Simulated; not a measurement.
# H2Sn2Ge2Ce2, r2SCAN +U: a self-consistent calculation at fixed positions

Program: an electronic-structure code (development build), plane waves with its own PAW datasets. The cell is a known structure type with other elements put in, at an estimated volume. It was generated, and needn't be a real material.

## Input

Lengths are in Å, energies in eV and positions fractional. Keys for the starting density, mixing and convergence are left out.

```yaml
crystal:
  lattice:
    - [0.0, 7.80754799, 0.0]
    - [4.50769443, 0.0, 0.0]
    - [0.0, 0.0, 5.1066721]
  atoms:
    - { symbol: H, position: [0.16665, 0.50005, 0.964] }
    - { symbol: H, position: [0.66665, 5.0e-05, 0.964] }
    - { symbol: Sn, position: [0.33335, 0.99995, 0.4465] }
    - { symbol: Sn, position: [0.83335, 0.49995, 0.4465] }
    - { symbol: Ge, position: [0.16665, 0.50005, 0.6164] }
    - { symbol: Ge, position: [0.66665, 5.0e-05, 0.6164] }
    - { symbol: Ce, position: [0.0, 0.0, 0.0], spin: 1.0 }
    - { symbol: Ce, position: [0.5, 0.5, 0.0], spin: 1.0 }
kpoints:
  mp_grid: { grid: [3, 4, 4], shift: [0.5, 0.0, 0.0] }
magnetization:
  spin_polarized: true
scf:
  occupations: { method: fermi_dirac, width: 0.0188 }
hamiltonian:
  pseudopotentials: { kind: paw }
  xc: r2scan
  hubbard:
    projectors: all-electron-ortho-atomic
    sites: [{ species: Ce, l: f, u_eff: 7.47 }]
basis:
  ecutwfc: 500
```

## Result

- Free energy: -33895.0141 eV per cell, -4236.8768 eV per atom (its zero depends on the PAW datasets)
- Energy extrapolated to zero smearing: -33895.0109 eV per cell
- Valence electrons: 82
- k-points at the start of the run: 26
- Spin: collinear
- Total spin moment of the cell: about 2.4 μB

Electrons near each atom are the smooth valence density's integral over a sphere (radii in Å: H 0.66, Sn 1.40, Ge 1.40, Ce 1.40). The spheres may overlap, only waves up to 11 Å⁻¹ are summed, and the values aren't ionic charges. The spin moments are the program's own, from other spheres that don't overlap.

| Atom | Electrons | Spin moment, μB |
|---|---|---|
| H 1 | 0.65 | 0.00 |
| H 2 | 0.65 | 0.00 |
| Sn 3 | 12.29 | 0.01 |
| Sn 4 | 12.29 | 0.01 |
| Ge 5 | 13.01 | 0.01 |
| Ge 6 | 13.01 | 0.01 |
| Ce 7 | 9.23 | 1.00 |
| Ce 8 | 9.23 | 1.00 |

Long-wave Fourier components of the smooth valence density, as its integral over the cell times exp(-iG·r), in electrons:

| h k l | d, Å | Re | Im |
|---|---|---|---|
| 0 0 1 | 5.107 | -21.2 | 9.00 |
| 1 1 0 | 3.904 | -8.83 | 3.30 |
| 1 -1 0 | 3.904 | -8.86 | 3.29 |
| 2 0 0 | 3.904 | -8.88 | -3.30 |
| 1 1 1 | 3.101 | 7.58 | -1.72 |
| 1 1 -1 | 3.101 | 40.5 | 6.06 |
| 1 -1 1 | 3.101 | 7.60 | -1.73 |
| 1 -1 -1 | 3.101 | 40.5 | 6.06 |
| 2 0 1 | 3.101 | 40.5 | -6.06 |
| 2 0 -1 | 3.101 | 7.57 | 1.74 |
| 0 0 2 | 2.553 | 20.4 | -8.39 |
| 0 2 0 | 2.254 | 33.9 | 0.00 |
| 3 1 0 | 2.254 | 34.0 | 0.00 |
| 3 -1 0 | 2.254 | 34.0 | 0.00 |

This state isn't known to be the ground state. An open f shell has many self-consistent states, and a run often ends in a higher one.
